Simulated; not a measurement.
# Cl6Si2, PBEsol: a self-consistent calculation at fixed positions

Program: an electronic-structure code (development build), plane waves with its own PAW datasets. The cell is a known structure type with other elements put in, at an estimated volume. It was generated, and needn't be a real material.

## Input

Lengths are in Å, energies in eV and positions fractional. Keys for the starting density, mixing and convergence are left out.

```yaml
crystal:
  lattice:
    - [6.095911, 0.0, 0.0]
    - [-3.047956, 5.279216, 0.0]
    - [0.0, 0.0, 6.4965]
  atoms:
    - { symbol: Cl, position: [0.03, 0.37, 0.25] }
    - { symbol: Cl, position: [0.66, 0.03, 0.75] }
    - { symbol: Cl, position: [0.63, 0.66, 0.25] }
    - { symbol: Cl, position: [0.97, 0.63, 0.75] }
    - { symbol: Cl, position: [0.34, 0.97, 0.25] }
    - { symbol: Cl, position: [0.37, 0.34, 0.75] }
    - { symbol: Si, position: [0.3333, 0.6667, 0.25] }
    - { symbol: Si, position: [0.6666, 0.3333, 0.75] }
kpoints:
  mp_grid: { grid: [4, 4, 3], shift: [0.0, 0.0, 0.0] }
magnetization:
  spin_polarized: false
scf:
  occupations: { method: fermi_dirac, width: 0.0447 }
  lower_state_search: "off"
hamiltonian:
  pseudopotentials: { kind: paw }
  xc: pbesol
basis:
  ecutwfc: 420
```

## Result

- Free energy: -7608.4177 eV per cell, -951.0522 eV per atom (its zero depends on the PAW datasets)
- Energy extrapolated to zero smearing: -7608.4087 eV per cell
- Valence electrons: 50
- k-points at the start of the run: 20
- Spin: not polarised

Electrons near each atom are the smooth valence density's integral over a sphere (radii in Å: Cl 1.28, Si 1.40). The spheres may overlap, only waves up to 11 Å⁻¹ are summed, and the values aren't ionic charges.

| Atom | Electrons |
|---|---|
| Cl 1 | 6.45 |
| Cl 2 | 6.45 |
| Cl 3 | 6.45 |
| Cl 4 | 6.45 |
| Cl 5 | 6.45 |
| Cl 6 | 6.45 |
| Si 7 | 5.52 |
| Si 8 | 5.52 |

Long-wave Fourier components of the smooth valence density, as its integral over the cell times exp(-iG·r), in electrons:

| h k l | d, Å | Re | Im |
|---|---|---|---|
| 0 1 0 | 5.279 | -5.25 | 0.00 |
| 1 -1 0 | 5.279 | -5.25 | 0.00 |
| 1 0 0 | 5.279 | -5.25 | 0.00 |
| 0 1 1 | 4.097 | 6.29 | 0.00 |
| 0 1 -1 | 4.097 | -6.29 | 0.00 |
| 1 -1 1 | 4.097 | 6.29 | 0.00 |
| 1 -1 -1 | 4.097 | -6.29 | 0.00 |
| 1 0 1 | 4.097 | -6.29 | 0.00 |
| 1 0 -1 | 4.097 | 6.29 | 0.00 |
| 0 0 2 | 3.248 | -25.3 | 0.00 |
| 1 -2 0 | 3.048 | -7.93 | 0.00 |
| 1 1 0 | 3.048 | -7.93 | 0.00 |
| 2 -1 0 | 3.048 | -7.93 | 0.00 |
| 0 1 2 | 2.767 | 2.35 | 0.00 |

This state isn't known to be the ground state.
